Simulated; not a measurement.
# ZnAg2, PBEsol: a self-consistent calculation at fixed positions

Program: an electronic-structure code (development build), plane waves with its own PAW datasets. The cell is a crystal's, with a point defect. It was generated, and needn't be a real material.

## Input

Lengths are in Å, energies in eV and positions fractional. Keys for the starting density, mixing and convergence are left out.

```yaml
crystal:
  lattice:
    - [-0.005139, 3.302257, 3.306052]
    - [3.298922, 0.004934, 3.295978]
    - [3.295322, 3.288583, 0.008535]
  atoms:
    - { symbol: Zn, position: [0.566371, 0.373378, 0.563839] }
    - { symbol: Ag, position: [0.178662, 0.282499, 0.327997] }
    - { symbol: Ag, position: [0.710938, 0.74603, 0.807125] }
kpoints:
  mp_grid: { grid: [5, 5, 5], shift: [0.5, 0.5, 0.5] }
magnetization:
  spin_polarized: false
scf:
  occupations: { method: fermi_dirac }
  lower_state_search: "off"
hamiltonian:
  pseudopotentials: { kind: paw }
  xc: pbesol
basis:
  ecutwfc: 420
```

## Result

- Free energy: -18323.6736 eV per cell, -6107.8912 eV per atom (its zero depends on the PAW datasets)
- Energy extrapolated to zero smearing: -18323.6546 eV per cell
- Valence electrons: 50
- k-points at the start of the run: 63
- Spin: not polarised

Electrons near each atom are the smooth valence density's integral over a sphere (radii in Å: Zn 1.40, Ag 1.40). The spheres may overlap, only waves up to 11 Å⁻¹ are summed, and the values aren't ionic charges.

| Atom | Electrons |
|---|---|
| Zn 1 | 11.27 |
| Ag 2 | 17.94 |
| Ag 3 | 17.94 |

Long-wave Fourier components of the smooth valence density, as its integral over the cell times exp(-iG·r), in electrons:

| h k l | d, Å | Re | Im |
|---|---|---|---|
| 1 0 0 | 3.817 | -5.76 | 4.85 |
| 1 1 1 | 3.810 | -7.12 | -0.18 |
| 0 1 0 | 3.802 | -9.82 | -6.43 |
| 0 0 1 | 3.796 | -10.4 | 4.44 |
| 0 1 1 | 3.300 | -14.8 | 16.5 |
| 1 1 0 | 3.297 | -17.8 | -3.57 |
| 1 0 1 | 3.293 | -20.7 | -4.42 |
| 2 1 1 | 2.336 | 26.3 | 0.56 |
| 1 -1 0 | 2.334 | 20.3 | 1.63 |
| 1 0 -1 | 2.333 | 21.4 | 13.7 |
| 1 2 1 | 2.332 | 24.2 | -0.03 |
| 1 1 2 | 2.328 | 23.1 | -14.0 |
| 0 1 -1 | 2.323 | 21.5 | 13.2 |
| 1 -1 -1 | 1.992 | -7.34 | 1.15 |

This state isn't known to be the ground state.
